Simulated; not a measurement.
# ISi2Au2, a composed functional: a self-consistent calculation at fixed positions

Program: an electronic-structure code (development build), plane waves with its own PAW datasets. The cell is a known structure type with other elements put in, then strained and with its atoms displaced. It was generated, and needn't be a real material.

## Input

Lengths are in Å, energies in eV and positions fractional. Keys for the starting density, mixing and convergence are left out.

```yaml
crystal:
  lattice:
    - [-0.00166, 4.505675, -0.003078]
    - [4.507705, -0.00166, -0.000573]
    - [2.253695, 2.255619, -5.297972]
  atoms:
    - { symbol: I, position: [0.992422, 0.974477, 0.027487] }
    - { symbol: Si, position: [0.43134, 0.403991, 0.218926] }
    - { symbol: Si, position: [0.628725, 0.590014, 0.793567] }
    - { symbol: Au, position: [0.766747, 0.288513, 0.510023] }
    - { symbol: Au, position: [0.247021, 0.72865, 0.493114] }
kpoints:
  mp_grid: { grid: [4, 4, 4], shift: [0.0, 0.0, 0.0] }
magnetization:
  spin_polarized: false
scf:
  occupations: { method: fermi_dirac, width: 0.1144 }
  lower_state_search: "off"
hamiltonian:
  pseudopotentials: { kind: paw }
  xc: { exchange: { slater: 0.83, b88: 0.17 }, correlation: pbe }
basis:
  ecutwfc: 420
```

## Result

- Free energy: -34224.7475 eV per cell, -6844.9495 eV per atom (its zero depends on the PAW datasets)
- Energy extrapolated to zero smearing: -34224.6860 eV per cell
- Valence electrons: 63
- k-points at the start of the run: 36
- Spin: not polarised

Electrons near each atom are the smooth valence density's integral over a sphere (radii in Å: I 1.40, Si 1.40, Au 1.40). The spheres may overlap, only waves up to 11 Å⁻¹ are summed, and the values aren't ionic charges.

| Atom | Electrons |
|---|---|
| I 1 | 14.92 |
| Si 2 | 3.21 |
| Si 3 | 3.20 |
| Au 4 | 17.79 |
| Au 5 | 17.78 |

Long-wave Fourier components of the smooth valence density, as its integral over the cell times exp(-iG·r), in electrons:

| h k l | d, Å | Re | Im |
|---|---|---|---|
| 0 0 1 | 5.296 | -17.1 | -2.12 |
| 1 0 1 | 4.148 | 6.28 | -0.73 |
| 0 1 1 | 4.148 | 16.7 | -0.54 |
| 0 1 0 | 4.147 | 3.74 | 2.23 |
| 1 0 0 | 4.144 | 11.2 | 1.11 |
| 1 -1 0 | 3.188 | -11.5 | -1.95 |
| 1 1 1 | 3.186 | -10.4 | 2.37 |
| 1 0 2 | 2.781 | 13.2 | -3.14 |
| 0 1 2 | 2.780 | 3.55 | -1.29 |
| 0 1 -1 | 2.779 | 12.2 | 2.96 |
| 1 0 -1 | 2.777 | 9.45 | 1.97 |
| 1 -1 1 | 2.732 | 30.5 | -2.67 |
| 1 1 2 | 2.731 | 29.1 | -3.62 |
| 1 -1 -1 | 2.730 | 30.4 | 0.96 |

This state isn't known to be the ground state.
